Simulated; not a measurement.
# ZrB, a composed functional: a self-consistent calculation at fixed positions

Program: an electronic-structure code (development build), plane waves with its own PAW datasets. The cell is a known structure type with other elements put in, then strained and with its atoms displaced. It was generated, and needn't be a real material.

## Input

Lengths are in Å, energies in eV and positions fractional. Keys for the starting density, mixing and convergence are left out.

```yaml
crystal:
  lattice:
    - [-0.004631, 2.246988, 2.227141]
    - [2.228387, 0.003377, 2.219134]
    - [2.229004, 2.239598, 0.002759]
  atoms:
    - { symbol: Zr, position: [0.498023, 0.473203, 0.548739] }
    - { symbol: B, position: [0.99863, 0.997656, 0.037589] }
kpoints:
  mp_grid: { grid: [4, 4, 4], shift: [0, 0, 0] }
magnetization:
  spin_polarized: false
scf:
  occupations: { method: fermi_dirac }
hamiltonian:
  pseudopotentials: { kind: paw }
  xc: { preset: r2scan0, exx: 0.31 }
basis:
  ecutwfc: 500
```

## Result

The hybrid ran on the mesh above. Its free energy and density were then corrected to a 7×7×7 mesh, by adding the change that an r2SCAN run showed between the two meshes.

- Free energy: -4349.9902 eV per cell, -2174.9951 eV per atom (its zero depends on the PAW datasets)
- Valence electrons: 15
- k-points at the start of the run: 36
- Spin: not polarised

Electrons near each atom are the smooth valence density's integral over a sphere (radii in Å: Zr 1.40, B 1.15). The spheres may overlap, only waves up to 11 Å⁻¹ are summed, and the values aren't ionic charges.

| Atom | Electrons |
|---|---|
| Zr 1 | 10.83 |
| B 2 | 3.33 |

Long-wave Fourier components of the smooth valence density, as its integral over the cell times exp(-iG·r), in electrons:

| h k l | d, Å | Re | Im |
|---|---|---|---|
| 1 0 0 | 2.584 | -3.78 | -0.05 |
| 1 1 1 | 2.577 | -3.78 | 0.37 |
| 0 0 1 | 2.573 | -3.58 | 1.22 |
| 0 1 0 | 2.572 | -3.68 | -0.82 |
| 1 0 1 | 2.242 | 4.50 | -1.29 |
| 0 1 1 | 2.231 | 4.56 | -0.72 |
| 1 1 0 | 2.222 | 4.52 | 0.67 |
| 1 -1 0 | 1.583 | 1.84 | -0.27 |
| 2 1 1 | 1.582 | 1.78 | -0.21 |
| 1 1 2 | 1.580 | 1.62 | -0.75 |
| 1 0 -1 | 1.576 | 1.73 | 0.56 |
| 0 1 -1 | 1.574 | 1.62 | 0.80 |
| 1 2 1 | 1.572 | 1.83 | 0.05 |
| 2 0 1 | 1.353 | -0.91 | 0.27 |

This state isn't known to be the ground state.
